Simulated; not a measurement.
# Ce2N2, LDA: a self-consistent calculation at fixed positions

Program: an electronic-structure code (development build), plane waves with its own PAW datasets. The cell is a known structure type with other elements put in, at an estimated volume. It was generated, and needn't be a real material.

## Input

Lengths are in Å, energies in eV and positions fractional. Keys for the starting density, mixing and convergence are left out.

```yaml
crystal:
  lattice:
    - [5.01716125, 2.50858063, 2.50858063]
    - [2.50858063, 5.01716125, 2.50858063]
    - [2.50858063, 2.50858063, 5.01716125]
  atoms:
    - { symbol: Ce, position: [0.0, 0.0, 0.0], spin: 1.0 }
    - { symbol: Ce, position: [0.5, 0.5, 0.5], spin: 1.0 }
    - { symbol: "N", position: [0.25, 0.25, 0.25] }
    - { symbol: "N", position: [0.75, 0.75, 0.75] }
kpoints:
  mp_grid: { grid: [6, 6, 6], shift: [0.5, 0.5, 0.5] }
magnetization:
  spin_polarized: true
scf:
  occupations: { method: fermi_dirac, width: 0.0439 }
hamiltonian:
  pseudopotentials: { kind: paw }
  xc: lda
basis:
  ecutwfc: 420
```

## Result

- Free energy: -13549.2271 eV per cell, -3387.3068 eV per atom (its zero depends on the PAW datasets)
- Energy extrapolated to zero smearing: -13549.2124 eV per cell
- Valence electrons: 34
- k-points at the start of the run: 28
- Spin: collinear, with every site's spin moment under 0.01 μB

Electrons near each atom are the smooth valence density's integral over a sphere (radii in Å: Ce 1.40, N 1.02). The spheres may overlap, only waves up to 11 Å⁻¹ are summed, and the values aren't ionic charges.

| Atom | Electrons |
|---|---|
| Ce 1 | 9.47 |
| Ce 2 | 9.47 |
| N 3 | 4.79 |
| N 4 | 4.79 |

Long-wave Fourier components of the smooth valence density, as its integral over the cell times exp(-iG·r), in electrons:

| h k l | d, Å | Re | Im |
|---|---|---|---|
| 2 2 2 | 2.897 | 1.87 | 0.00 |
| 0 1 1 | 2.897 | 1.87 | 0.00 |
| 1 0 1 | 2.897 | 1.87 | 0.00 |
| 1 1 0 | 2.897 | 1.87 | 0.00 |
| 1 2 1 | 2.509 | 12.1 | 0.00 |
| 1 1 2 | 2.509 | 12.1 | 0.00 |
| 2 1 1 | 2.509 | 12.1 | 0.00 |
| 3 3 2 | 1.774 | 4.48 | 0.00 |
| 2 3 3 | 1.774 | 4.48 | 0.00 |
| 3 2 3 | 1.774 | 4.48 | 0.00 |
| 0 1 -1 | 1.774 | 4.48 | 0.00 |
| 1 0 -1 | 1.774 | 4.48 | 0.00 |
| 1 -1 0 | 1.774 | 4.48 | 0.00 |
| 3 3 4 | 1.513 | -2.32 | 0.00 |

This state isn't known to be the ground state. An open f shell has many self-consistent states, and a run often ends in a higher one.
